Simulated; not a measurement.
# Sb2Te3, a composed functional: a self-consistent calculation at fixed positions

Program: an electronic-structure code (development build), plane waves with its own PAW datasets. The cell matches entry 9007590 of the Crystallography Open Database, at 1.042 times its volume per atom.

## Input

Lengths are in Å, energies in eV and positions fractional. Keys for the starting density, mixing and convergence are left out.

```yaml
crystal:
  lattice:
    - [2.16121, 3.743323, 0.0]
    - [-2.16121, 3.743323, 0.0]
    - [0.0, -2.495549, 10.291768]
  atoms:
    - { symbol: Sb, position: [0.3988, 0.3988, 0.1964] }
    - { symbol: Sb, position: [0.6012, 0.6012, 0.8036] }
    - { symbol: Te, position: [0.7872, 0.7872, 0.3616] }
    - { symbol: Te, position: [0.2128, 0.2128, 0.6384] }
    - { symbol: Te, position: [0.0, 0.0, 0.0] }
kpoints:
  mp_grid: { grid: [5, 5, 2], shift: [0.5, 0.5, 0.0] }
magnetization:
  spin_polarized: false
scf:
  occupations: { method: fermi_dirac }
  lower_state_search: "off"
hamiltonian:
  pseudopotentials: { kind: paw }
  xc: { exchange: r2scan, correlation: pbe }
basis:
  ecutwfc: 500
```

## Result

- Free energy: -33981.0013 eV per cell, -6796.2003 eV per atom (its zero depends on the PAW datasets)
- Energy extrapolated to zero smearing: -33980.9997 eV per cell
- Valence electrons: 78
- k-points at the start of the run: 18
- Spin: not polarised

Electrons near each atom are the smooth valence density's integral over a sphere (radii in Å: Sb 1.40, Te 1.40). The spheres may overlap, only waves up to 11 Å⁻¹ are summed, and the values aren't ionic charges.

| Atom | Electrons |
|---|---|
| Sb 1 | 12.83 |
| Sb 2 | 12.83 |
| Te 3 | 14.03 |
| Te 4 | 14.03 |
| Te 5 | 14.08 |

Long-wave Fourier components of the smooth valence density, as its integral over the cell times exp(-iG·r), in electrons:

| h k l | d, Å | Re | Im |
|---|---|---|---|
| 0 0 1 | 10.292 | 4.96 | 0.00 |
| 0 0 2 | 5.146 | -10.1 | 0.00 |
| 1 0 0 | 3.716 | -0.35 | 0.00 |
| 0 1 0 | 3.716 | -0.35 | 0.00 |
| 1 1 -1 | 3.716 | -0.34 | 0.00 |
| 1 0 -1 | 3.638 | -2.60 | 0.00 |
| 1 1 0 | 3.638 | -2.59 | 0.00 |
| 0 1 -1 | 3.638 | -2.60 | 0.00 |
| 0 0 3 | 3.431 | 12.0 | 0.00 |
| 1 0 1 | 3.368 | 6.69 | 0.00 |
| 1 1 -2 | 3.368 | 6.69 | 0.00 |
| 0 1 1 | 3.368 | 6.69 | 0.00 |
| 1 0 -2 | 3.201 | 46.6 | 0.00 |
| 1 1 1 | 3.201 | 46.6 | 0.00 |

This state isn't known to be the ground state.
